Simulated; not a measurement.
# Mn4Ge2O8, PBE: a self-consistent calculation at fixed positions

Program: an electronic-structure code (development build), plane waves with its own PAW datasets. The cell is strained, with displaced atoms. It was generated, and needn't be a real material.

## Input

Lengths are in Å, energies in eV and positions fractional. Keys for the starting density, mixing and convergence are left out.

```yaml
crystal:
  lattice:
    - [5.612836, 0.083248, -0.188791]
    - [0.14672, 9.096164, 0.040375]
    - [-0.105984, 0.01286, 3.075544]
  atoms:
    - { symbol: Mn, position: [0.067115, 0.317833, 0.505813] }
    - { symbol: Mn, position: [0.947297, 0.672968, 0.505787] }
    - { symbol: Mn, position: [0.58495, 0.184563, 0.505156] }
    - { symbol: Mn, position: [0.42708, 0.824296, 0.527326] }
    - { symbol: Ge, position: [0.996146, 0.00392, 0.977846] }
    - { symbol: Ge, position: [0.474384, 0.49592, 0.998255] }
    - { symbol: O, position: [0.231488, 0.040327, 0.517892] }
    - { symbol: O, position: [0.762512, 0.95807, 0.508749] }
    - { symbol: O, position: [0.734313, 0.45939, 0.511704] }
    - { symbol: O, position: [0.281101, 0.54218, 0.466734] }
    - { symbol: O, position: [0.377638, 0.319657, 0.016732] }
    - { symbol: O, position: [0.629748, 0.673088, 0.987276] }
    - { symbol: O, position: [0.869575, 0.194127, 0.006858] }
    - { symbol: O, position: [0.114534, 0.811686, 0.98369] }
kpoints:
  mp_grid: { grid: [3, 2, 6], shift: [0.0, 0.5, 0.5] }
magnetization:
  spin_polarized: false
scf:
  occupations: { method: fermi_dirac }
  lower_state_search: "off"
hamiltonian:
  pseudopotentials: { kind: paw }
  xc: pbe
basis:
  ecutwfc: 420
```

## Result

- Free energy: -28712.6152 eV per cell, -2050.9011 eV per atom (its zero depends on the PAW datasets)
- Energy extrapolated to zero smearing: -28712.1619 eV per cell
- Valence electrons: 136
- k-points at the start of the run: 18
- Spin: not polarised

Electrons near each atom are the smooth valence density's integral over a sphere (radii in Å: Mn 1.40, Ge 1.40, O 0.95). The spheres may overlap, only waves up to 11 Å⁻¹ are summed, and the values aren't ionic charges.

| Atom | Electrons |
|---|---|
| Mn 1 | 14.10 |
| Mn 2 | 14.06 |
| Mn 3 | 14.12 |
| Mn 4 | 14.03 |
| Ge 5 | 13.89 |
| Ge 6 | 14.42 |
| O 7 | 5.61 |
| O 8 | 5.61 |
| O 9 | 5.58 |
| O 10 | 5.70 |
| O 11 | 5.74 |
| O 12 | 5.62 |
| O 13 | 5.66 |
| O 14 | 5.63 |

Long-wave Fourier components of the smooth valence density, as its integral over the cell times exp(-iG·r), in electrons:

| h k l | d, Å | Re | Im |
|---|---|---|---|
| 0 1 0 | 9.093 | -1.39 | -1.43 |
| 1 0 0 | 5.601 | 1.08 | -1.13 |
| 1 1 0 | 4.837 | 14.5 | 2.33 |
| 1 -1 0 | 4.703 | 9.14 | 1.78 |
| 0 2 0 | 4.546 | -4.13 | 0.06 |
| 1 2 0 | 3.585 | 13.9 | -3.98 |
| 1 -2 0 | 3.477 | -16.6 | 0.89 |
| 0 0 1 | 3.070 | -22.5 | 4.64 |
| 0 3 0 | 3.031 | 1.05 | 3.21 |
| 0 1 1 | 2.918 | -2.64 | 3.17 |
| 0 1 -1 | 2.900 | 1.61 | -3.22 |
| 2 0 0 | 2.800 | 26.9 | 1.69 |
| 1 0 -1 | 2.773 | -0.12 | -1.36 |
| 1 3 0 | 2.701 | 39.7 | -0.04 |

This state isn't known to be the ground state.
